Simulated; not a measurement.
# K2Au8Sn4Ge, PBE: a self-consistent calculation at fixed positions

Program: an electronic-structure code (development build), plane waves with its own PAW datasets. The cell is a crystal's, with a point defect. It was generated, and needn't be a real material.

## Input

Lengths are in Å, energies in eV and positions fractional. Keys for the starting density, mixing and convergence are left out.

```yaml
crystal:
  lattice:
    - [-4.508749, 4.624625, 4.146409]
    - [4.540261, -4.566745, 4.117885]
    - [4.467622, 4.525618, -4.083795]
  atoms:
    - { symbol: K, position: [0.49256, 0.002439, 0.500039] }
    - { symbol: K, position: [0.999987, 0.503872, 0.501136] }
    - { symbol: Au, position: [0.24168, 0.226936, 0.301114] }
    - { symbol: Au, position: [0.761877, 0.07427, 0.007646] }
    - { symbol: Au, position: [0.929434, 0.935664, 0.703456] }
    - { symbol: Au, position: [0.0611, 0.758955, 0.988629] }
    - { symbol: Au, position: [0.742021, 0.441929, 0.008662] }
    - { symbol: Au, position: [0.271539, 0.254594, 0.696803] }
    - { symbol: Au, position: [0.427502, 0.728981, 0.99079] }
    - { symbol: Au, position: [0.55771, 0.575263, 0.304109] }
    - { symbol: Sn, position: [0.600664, 0.610841, 0.711099] }
    - { symbol: Sn, position: [0.39151, 0.104419, 0.001279] }
    - { symbol: Sn, position: [0.898253, 0.894132, 0.284327] }
    - { symbol: Sn, position: [0.099072, 0.390352, 0.997177] }
    - { symbol: Ge, position: [0.966691, 0.230064, 0.685537] }
kpoints:
  mp_grid: { grid: [3, 3, 3], shift: [0.0, 0.0, 0.0] }
magnetization:
  spin_polarized: false
scf:
  occupations: { method: fermi_dirac }
  lower_state_search: "off"
hamiltonian:
  pseudopotentials: { kind: paw }
  xc: pbe
basis:
  ecutwfc: 420
```

## Result

- Free energy: -136658.9601 eV per cell, -9110.5973 eV per atom (its zero depends on the PAW datasets)
- Energy extrapolated to zero smearing: -136658.8838 eV per cell
- Valence electrons: 240
- k-points at the start of the run: 14
- Spin: not polarised

Electrons near each atom are the smooth valence density's integral over a sphere (radii in Å: K 1.40, Au 1.40, Sn 1.40, Ge 1.40). The spheres may overlap, only waves up to 11 Å⁻¹ are summed, and the values aren't ionic charges.

| Atom | Electrons |
|---|---|
| K 1 | 7.88 |
| K 2 | 7.89 |
| Au 3 | 17.86 |
| Au 4 | 17.86 |
| Au 5 | 18.12 |
| Au 6 | 17.87 |
| Au 7 | 17.86 |
| Au 8 | 18.07 |
| Au 9 | 17.85 |
| Au 10 | 17.82 |
| Sn 11 | 12.23 |
| Sn 12 | 12.22 |
| Sn 13 | 12.23 |
| Sn 14 | 12.82 |
| Ge 15 | 14.36 |

Long-wave Fourier components of the smooth valence density, as its integral over the cell times exp(-iG·r), in electrons:

| h k l | d, Å | Re | Im |
|---|---|---|---|
| 1 -1 0 | 6.448 | 47.0 | 11.2 |
| 0 0 1 | 6.390 | 44.7 | 12.3 |
| 1 0 0 | 6.175 | 11.7 | 1.65 |
| 0 1 0 | 6.113 | 2.48 | -11.6 |
| 0 1 -1 | 6.090 | -11.6 | 3.47 |
| 1 0 -1 | 6.066 | -0.79 | -11.4 |
| 1 -1 1 | 4.575 | -46.6 | -5.38 |
| 1 -1 -1 | 4.504 | -25.2 | -3.30 |
| 1 1 -1 | 4.132 | 17.7 | 1.14 |
| 2 -1 0 | 3.682 | -8.33 | -6.32 |
| 1 0 1 | 3.670 | -2.83 | 23.4 |
| 1 -2 1 | 3.655 | -0.35 | 3.67 |
| 1 -2 0 | 3.642 | -6.30 | 10.6 |
| 2 -1 -1 | 3.639 | 15.4 | -14.7 |

This state isn't known to be the ground state.
